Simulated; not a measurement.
# Cs2Au2Te2, a composed functional: a self-consistent calculation at fixed positions

Program: an electronic-structure code (development build), plane waves with its own PAW datasets. The cell is a slab in vacuum. It was generated, and needn't be a real material.

## Input

Lengths are in Å, energies in eV and positions fractional. Keys for the starting density, mixing and convergence are left out.

```yaml
crystal:
  lattice:
    - [6.116248, 0.0, 0.0]
    - [0.046005, -7.341539, 0.0]
    - [0.0, 0.0, 19.8096582]
  atoms:
    - { symbol: Cs, position: [0.287359, 0.672009, 0.43654835] }
    - { symbol: Cs, position: [0.806063, 0.321662, 0.42908363] }
    - { symbol: Au, position: [0.022194, 0.015066, 0.56900515] }
    - { symbol: Au, position: [0.504011, 0.019333, 0.57091637] }
    - { symbol: Te, position: [0.262315, 0.322102, 0.55411883] }
    - { symbol: Te, position: [0.770739, 0.7077, 0.56347476] }
kpoints:
  mp_grid: { grid: [3, 3, 1], shift: [0.0, 0.0, 0.0] }
magnetization:
  spin_polarized: false
scf:
  occupations: { method: fermi_dirac }
  lower_state_search: "off"
hamiltonian:
  pseudopotentials: { kind: paw }
  xc: { exchange: r2scan, correlation: pbe }
efield:
  axis: 3
  dipole_correction: true
basis:
  ecutwfc: 500
```

## Result

- Free energy: -51684.6832 eV per cell, -8614.1139 eV per atom (its zero depends on the PAW datasets)
- Energy extrapolated to zero smearing: -51684.6517 eV per cell
- Valence electrons: 88
- k-points at the start of the run: 5
- Spin: not polarised

Electrons near each atom are the smooth valence density's integral over a sphere (radii in Å: Cs 1.40, Au 1.40, Te 1.40). The spheres may overlap, only waves up to 11 Å⁻¹ are summed, and the values aren't ionic charges.

| Atom | Electrons |
|---|---|
| Cs 1 | 6.70 |
| Cs 2 | 6.69 |
| Au 3 | 17.76 |
| Au 4 | 17.74 |
| Te 5 | 14.12 |
| Te 6 | 14.05 |

Long-wave Fourier components of the smooth valence density, as its integral over the cell times exp(-iG·r), in electrons:

| h k l | d, Å | Re | Im |
|---|---|---|---|
| 0 0 1 | 19.810 | -79.3 | 20.5 |
| 0 0 2 | 9.905 | 56.3 | -36.7 |
| 0 1 0 | 7.341 | 18.0 | -2.91 |
| 0 1 1 | 6.884 | -15.7 | 16.3 |
| 0 1 -1 | 6.884 | -16.0 | -10.8 |
| 0 0 3 | 6.603 | -25.7 | 45.2 |
| 1 0 0 | 6.116 | 1.30 | -2.22 |
| 0 1 2 | 5.898 | 9.48 | -25.7 |
| 0 1 -2 | 5.898 | 10.6 | 21.1 |
| 1 0 1 | 5.844 | -0.97 | 2.13 |
| 1 0 -1 | 5.844 | -1.43 | 2.68 |
| 1 0 2 | 5.204 | 0.45 | -2.44 |
| 1 0 -2 | 5.204 | 1.40 | -3.19 |
| 0 0 4 | 4.952 | -4.35 | -44.8 |

This state isn't known to be the ground state.
